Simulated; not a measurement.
# Mo4Li3S8, a composed functional: a self-consistent calculation at fixed positions

Program: an electronic-structure code (development build), plane waves with its own PAW datasets. The cell is a crystal's, with a point defect. It was generated, and needn't be a real material.

## Input

Lengths are in Å, energies in eV and positions fractional. Keys for the starting density, mixing and convergence are left out.

```yaml
crystal:
  lattice:
    - [3.903809, 5.617006, 0.031417]
    - [-3.240544, 5.56465, -0.006315]
    - [0.139689, 0.250974, 6.429217]
  atoms:
    - { symbol: Mo, position: [0.528809, 0.230152, 0.493257] }
    - { symbol: Mo, position: [0.509319, 0.787824, 0.474698] }
    - { symbol: Li, position: [0.047767, 0.711547, 0.021831] }
    - { symbol: Li, position: [0.010781, 0.229361, 0.996967] }
    - { symbol: Mo, position: [0.92149, 0.826347, 0.473984] }
    - { symbol: Mo, position: [0.073563, 0.190508, 0.532762] }
    - { symbol: S, position: [0.080869, 0.445252, 0.763326] }
    - { symbol: S, position: [0.852075, 0.567566, 0.203779] }
    - { symbol: S, position: [0.656466, 0.919052, 0.780196] }
    - { symbol: S, position: [0.32944, 0.118866, 0.203613] }
    - { symbol: S, position: [0.112386, 0.904326, 0.79119] }
    - { symbol: S, position: [0.8508, 0.11971, 0.25716] }
    - { symbol: S, position: [0.670276, 0.392666, 0.726464] }
    - { symbol: S, position: [0.276978, 0.638918, 0.238834] }
    - { symbol: Li, position: [0.45427, 0.810451, 0.964449] }
kpoints:
  mp_grid: { grid: [3, 3, 3], shift: [0.5, 0.0, 0.0] }
magnetization:
  spin_polarized: false
scf:
  occupations: { method: fermi_dirac }
  lower_state_search: "off"
hamiltonian:
  pseudopotentials: { kind: paw }
  xc: { exchange: r2scan, correlation: pbe }
basis:
  ecutwfc: 500
```

## Result

- Free energy: -27739.3823 eV per cell, -1849.2922 eV per atom (its zero depends on the PAW datasets)
- Energy extrapolated to zero smearing: -27739.3237 eV per cell
- Valence electrons: 113
- k-points at the start of the run: 14
- Spin: not polarised

Electrons near each atom are the smooth valence density's integral over a sphere (radii in Å: Mo 1.40, Li 1.40, S 1.32). The spheres may overlap, only waves up to 11 Å⁻¹ are summed, and the values aren't ionic charges.

| Atom | Electrons |
|---|---|
| Mo 1 | 12.47 |
| Mo 2 | 12.26 |
| Li 3 | 3.85 |
| Li 4 | 3.46 |
| Mo 5 | 12.63 |
| Mo 6 | 12.58 |
| S 7 | 5.50 |
| S 8 | 5.34 |
| S 9 | 5.42 |
| S 10 | 5.36 |
| S 11 | 5.50 |
| S 12 | 5.64 |
| S 13 | 5.40 |
| S 14 | 5.39 |
| Li 15 | 3.14 |

Long-wave Fourier components of the smooth valence density, as its integral over the cell times exp(-iG·r), in electrons:

| h k l | d, Å | Re | Im |
|---|---|---|---|
| 0 0 1 | 6.428 | -34.9 | -1.58 |
| 1 0 0 | 6.194 | 5.72 | 3.06 |
| 0 1 0 | 5.837 | 14.0 | 1.09 |
| 1 1 0 | 5.584 | -3.56 | -1.79 |
| 1 0 1 | 4.561 | 4.13 | -3.68 |
| 1 0 -1 | 4.366 | 6.93 | -7.46 |
| 0 1 1 | 4.324 | -6.83 | 3.86 |
| 0 1 -1 | 4.319 | -14.0 | 3.92 |
| 1 1 1 | 4.303 | 3.57 | -3.21 |
| 1 1 -1 | 4.133 | -1.67 | -2.92 |
| 1 -1 0 | 3.563 | 3.10 | 1.72 |
| 2 1 0 | 3.392 | -5.03 | 1.15 |
| 1 2 0 | 3.214 | -2.43 | -1.99 |
| 0 0 2 | 3.214 | 14.8 | 1.75 |

This state isn't known to be the ground state.
